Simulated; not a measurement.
# Be8, a composed functional: a self-consistent calculation at fixed positions

Program: an electronic-structure code (development build), plane waves with its own PAW datasets. The cell is strained, with displaced atoms. It was generated, and needn't be a real material.

## Input

Lengths are in Å, energies in eV and positions fractional. Keys for the starting density, mixing and convergence are left out.

```yaml
crystal:
  lattice:
    - [4.642774, 0.005696, -0.005547]
    - [-2.316454, 4.00119, -0.01429]
    - [-0.004343, -0.015427, 3.606363]
  atoms:
    - { symbol: Be, position: [0.183693, 0.357439, 0.252874] }
    - { symbol: Be, position: [0.163516, 0.826934, 0.246624] }
    - { symbol: Be, position: [0.638596, 0.344695, 0.241933] }
    - { symbol: Be, position: [0.661622, 0.837918, 0.265711] }
    - { symbol: Be, position: [0.328185, 0.179233, 0.75919] }
    - { symbol: Be, position: [0.328298, 0.647228, 0.754122] }
    - { symbol: Be, position: [0.829932, 0.162988, 0.746243] }
    - { symbol: Be, position: [0.829104, 0.680185, 0.776841] }
kpoints:
  mp_grid: { grid: [5, 5, 5], shift: [0.5, 0.0, 0.5] }
magnetization:
  spin_polarized: false
scf:
  occupations: { method: fermi_dirac, width: 0.0288 }
  lower_state_search: "off"
hamiltonian:
  pseudopotentials: { kind: paw }
  xc: { exchange: { slater: 0.61, rpw86: 0.39 }, correlation: lyp }
basis:
  ecutwfc: 420
```

## Result

- Free energy: -708.8148 eV per cell, -88.6018 eV per atom (its zero depends on the PAW datasets)
- Energy extrapolated to zero smearing: -708.8135 eV per cell
- Valence electrons: 16
- k-points at the start of the run: 63
- Spin: not polarised

Electrons near each atom are the smooth valence density's integral over a sphere (radii in Å: Be 1.31). The spheres may overlap, only waves up to 11 Å⁻¹ are summed, and the values aren't ionic charges.

| Atom | Electrons |
|---|---|
| Be 1 | 2.34 |
| Be 2 | 2.22 |
| Be 3 | 2.27 |
| Be 4 | 2.29 |
| Be 5 | 2.30 |
| Be 6 | 2.32 |
| Be 7 | 2.20 |
| Be 8 | 2.28 |

Long-wave Fourier components of the smooth valence density, as its integral over the cell times exp(-iG·r), in electrons:

| h k l | d, Å | Re | Im |
|---|---|---|---|
| 1 0 0 | 4.021 | -0.27 | -0.19 |
| 1 -1 0 | 4.012 | 0.45 | 0.15 |
| 0 1 0 | 4.004 | -0.32 | 0.08 |
| 0 0 1 | 3.606 | 0.19 | -0.01 |
| 1 0 -1 | 2.693 | 0.10 | -0.14 |
| 0 1 -1 | 2.691 | -0.18 | -0.05 |
| 1 -1 1 | 2.685 | -0.08 | -0.13 |
| 1 -1 -1 | 2.679 | 0.14 | -0.29 |
| 1 0 1 | 2.676 | -0.04 | 0.14 |
| 0 1 1 | 2.668 | 0.03 | 0.10 |
| 2 -1 0 | 2.321 | 0.01 | 0.06 |
| 1 1 0 | 2.317 | -0.04 | 0.24 |
| 1 -2 0 | 2.312 | 0.01 | 0.03 |
| 2 0 0 | 2.010 | -0.41 | -0.01 |

This state isn't known to be the ground state.
